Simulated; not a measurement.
# Os2Si2La, r2SCAN: a self-consistent calculation at fixed positions

Program: an electronic-structure code (development build), plane waves with its own PAW datasets. The cell is a known structure type with other elements put in, then strained and with its atoms displaced. It was generated, and needn't be a real material.

## Input

Lengths are in Å, energies in eV and positions fractional. Keys for the starting density, mixing and convergence are left out.

```yaml
crystal:
  lattice:
    - [-0.023962, 4.231021, 0.026739]
    - [4.191, -0.023962, 0.005564]
    - [2.076344, 2.069047, -5.381419]
  atoms:
    - { symbol: Os, position: [0.762876, 0.270388, 0.481148] }
    - { symbol: Os, position: [0.232821, 0.838277, 0.453008] }
    - { symbol: Si, position: [0.364755, 0.319746, 0.230071] }
    - { symbol: Si, position: [0.579234, 0.554106, 0.771455] }
    - { symbol: La, position: [0.916172, 0.043079, 0.019124] }
kpoints:
  mp_grid: { grid: [5, 5, 4], shift: [0.5, 0.0, 0.0] }
magnetization:
  spin_polarized: false
scf:
  occupations: { method: fermi_dirac }
  lower_state_search: "off"
hamiltonian:
  pseudopotentials: { kind: paw }
  xc: r2scan
basis:
  ecutwfc: 500
```

## Result

- Free energy: -30337.5405 eV per cell, -6067.5081 eV per atom (its zero depends on the PAW datasets)
- Energy extrapolated to zero smearing: -30337.4770 eV per cell
- Valence electrons: 51
- k-points at the start of the run: 51
- Spin: not polarised

Electrons near each atom are the smooth valence density's integral over a sphere (radii in Å: Os 1.40, Si 1.40, La 1.40). The spheres may overlap, only waves up to 11 Å⁻¹ are summed, and the values aren't ionic charges.

| Atom | Electrons |
|---|---|
| Os 1 | 14.86 |
| Os 2 | 15.13 |
| Si 3 | 4.68 |
| Si 4 | 3.52 |
| La 5 | 8.31 |

Long-wave Fourier components of the smooth valence density, as its integral over the cell times exp(-iG·r), in electrons:

| h k l | d, Å | Re | Im |
|---|---|---|---|
| 0 0 1 | 5.397 | -17.6 | -6.46 |
| 1 0 0 | 3.956 | 4.25 | 2.45 |
| 1 0 1 | 3.922 | -1.43 | 0.98 |
| 0 1 0 | 3.910 | 7.66 | -4.33 |
| 0 1 1 | 3.903 | -0.10 | -3.00 |
| 1 -1 0 | 2.994 | -11.4 | -3.83 |
| 1 1 1 | 2.961 | -12.3 | 3.97 |
| 1 0 -1 | 2.758 | 3.51 | 2.26 |
| 0 1 -1 | 2.734 | -0.13 | 2.50 |
| 0 1 2 | 2.726 | 4.21 | -1.21 |
| 1 0 2 | 2.724 | 8.16 | 2.96 |
| 0 0 2 | 2.699 | 16.0 | 5.67 |
| 1 -1 -1 | 2.626 | 17.2 | 4.63 |
| 1 -1 1 | 2.611 | 14.4 | 9.54 |

This state isn't known to be the ground state.
